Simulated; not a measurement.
# O6Ge2Cu2, r2SCAN +U: a self-consistent calculation at fixed positions

Program: an electronic-structure code (development build), plane waves with its own PAW datasets. The cell matches entry 1539510 of the Crystallography Open Database, at 1.010 times its volume per atom.

## Input

Lengths are in Å, energies in eV and positions fractional. Keys for the starting density, mixing and convergence are left out.

```yaml
crystal:
  lattice:
    - [4.82555337, 0.0, 0.0]
    - [0.0, 8.49738817, 0.0]
    - [0.0, 0.0, 2.95050987]
  symmetry: { detect: false, time_reversal: true }
  atoms:
    - { symbol: O, position: [0.87, 0.25, 0.0] }
    - { symbol: O, position: [0.13, 0.75, 0.0] }
    - { symbol: O, position: [0.2813, 0.0838, 0.5] }
    - { symbol: O, position: [0.7187, 0.9162, 0.5] }
    - { symbol: O, position: [0.2813, 0.4162, 0.5] }
    - { symbol: O, position: [0.7187, 0.5838, 0.5] }
    - { symbol: Ge, position: [0.0743, 0.25, 0.5] }
    - { symbol: Ge, position: [0.9257, 0.75, 0.5] }
    - { symbol: Cu, position: [0.5, 0.0, 0.0], spin: 1.0 }
    - { symbol: Cu, position: [0.5, 0.5, 0.0], spin: 1.0 }
kpoints:
  mp_grid: { grid: [4, 2, 6], shift: [0.0, 0.5, 0.5] }
magnetization:
  spin_polarized: true
scf:
  occupations: { method: methfessel_paxton, width: 0.0192 }
  lower_state_search: standard
hamiltonian:
  pseudopotentials: { kind: paw }
  xc: r2scan
  hubbard:
    projectors: all-electron-ortho-atomic
    sites: [{ species: Cu, l: d, u: 3.07, j: 0.97 }]
basis:
  ecutwfc: 500
```

## Result

- Free energy: -25277.1332 eV per cell, -2527.7133 eV per atom (its zero depends on the PAW datasets)
- Energy extrapolated to zero smearing: -25277.1332 eV per cell
- Valence electrons: 102
- k-points at the start of the run: 24
- Spin: collinear
- Total spin moment of the cell: about 0.0 μB

Electrons near each atom are the smooth valence density's integral over a sphere (radii in Å: O 0.95, Ge 1.40, Cu 1.40). The spheres may overlap, only waves up to 11 Å⁻¹ are summed, and the values aren't ionic charges. The spin moments are the program's own, from other spheres that don't overlap.

| Atom | Electrons | Spin moment, μB |
|---|---|---|
| O 1 | 5.81 | 0.00 |
| O 2 | 5.81 | 0.00 |
| O 3 | 5.82 | 0.11 |
| O 4 | 5.82 | 0.11 |
| O 5 | 5.82 | -0.11 |
| O 6 | 5.82 | -0.11 |
| Ge 7 | 14.99 | 0.00 |
| Ge 8 | 14.99 | 0.00 |
| Cu 9 | 18.86 | 0.73 |
| Cu 10 | 18.86 | -0.73 |

Long-wave Fourier components of the smooth valence density, as its integral over the cell times exp(-iG·r), in electrons:

| h k l | d, Å | Re | Im |
|---|---|---|---|
| 1 0 0 | 4.826 | -9.71 | 0.00 |
| 0 2 0 | 4.249 | 10.4 | 0.00 |
| 1 1 0 | 4.196 | -12.6 | 0.00 |
| 1 -1 0 | 4.196 | 12.6 | 0.00 |
| 1 2 0 | 3.189 | -55.0 | 0.00 |
| 1 -2 0 | 3.189 | -55.0 | 0.00 |
| 0 0 1 | 2.950 | 0.97 | 0.00 |
| 1 0 1 | 2.517 | -33.3 | 0.00 |
| 1 0 -1 | 2.517 | -33.3 | 0.00 |
| 1 3 0 | 2.443 | -13.0 | 0.00 |
| 1 -3 0 | 2.443 | 13.0 | 0.00 |
| 0 2 1 | 2.424 | 27.6 | 0.00 |
| 0 2 -1 | 2.424 | 27.6 | 0.00 |
| 1 1 1 | 2.414 | 20.8 | 0.00 |

This state isn't known to be the ground state.
